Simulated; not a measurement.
# Ag2As4, BLYP: a self-consistent calculation at fixed positions

Program: an electronic-structure code (development build), plane waves with its own PAW datasets. The cell is a known structure type with other elements put in, at an estimated volume, with no exact symmetry. It was generated, and needn't be a real material.

## Input

Lengths are in Å, energies in eV and positions fractional. Keys for the starting density, mixing and convergence are left out.

```yaml
crystal:
  lattice:
    - [-0.03961201, 3.98616898, -0.03901938]
    - [4.02103198, -0.03961201, 0.03760427]
    - [1.92561606, 2.04082137, -6.90112783]
  atoms:
    - { symbol: Ag, position: [0.99705, 0.017194, 0.986389] }
    - { symbol: Ag, position: [0.787114, 0.242766, 0.448149] }
    - { symbol: As, position: [0.41686, 0.385709, 0.192992] }
    - { symbol: As, position: [0.209458, 0.591483, 0.652325] }
    - { symbol: As, position: [0.341006, 0.870895, 0.300288] }
    - { symbol: As, position: [0.520304, 0.614709, 0.858075] }
kpoints:
  mp_grid: { grid: [5, 5, 3], shift: [0.5, 0.5, 0.0] }
magnetization:
  spin_polarized: false
scf:
  occupations: { method: methfessel_paxton, width: 0.0705 }
  lower_state_search: "off"
hamiltonian:
  pseudopotentials: { kind: paw }
  xc: blyp
basis:
  ecutwfc: 420
```

## Result

- Free energy: -34671.5198 eV per cell, -5778.5866 eV per atom (its zero depends on the PAW datasets)
- Energy extrapolated to zero smearing: -34671.5195 eV per cell
- Valence electrons: 98
- k-points at the start of the run: 38
- Spin: not polarised

Electrons near each atom are the smooth valence density's integral over a sphere (radii in Å: Ag 1.40, As 1.40). The spheres may overlap, only waves up to 11 Å⁻¹ are summed, and the values aren't ionic charges.

| Atom | Electrons |
|---|---|
| Ag 1 | 18.05 |
| Ag 2 | 18.09 |
| As 3 | 14.88 |
| As 4 | 14.20 |
| As 5 | 14.78 |
| As 6 | 14.31 |

Long-wave Fourier components of the smooth valence density, as its integral over the cell times exp(-iG·r), in electrons:

| h k l | d, Å | Re | Im |
|---|---|---|---|
| 0 0 1 | 6.899 | 2.11 | -8.01 |
| 0 1 0 | 3.879 | -3.83 | -1.58 |
| 1 0 1 | 3.848 | -1.12 | 4.04 |
| 0 1 1 | 3.840 | -6.19 | -4.78 |
| 1 0 0 | 3.809 | -6.71 | -10.6 |
| 0 0 2 | 3.449 | 1.58 | 10.4 |
| 0 1 -1 | 3.055 | 20.4 | 18.7 |
| 1 0 2 | 3.041 | 10.8 | 18.0 |
| 0 1 2 | 2.999 | 15.2 | -3.34 |
| 1 0 -1 | 2.983 | 2.53 | -11.9 |
| 1 -1 0 | 2.858 | 1.27 | 13.1 |
| 1 1 1 | 2.803 | 0.55 | -3.04 |
| 1 -1 1 | 2.666 | 25.1 | 3.08 |
| 1 -1 -1 | 2.616 | 47.4 | -6.94 |

This state isn't known to be the ground state.
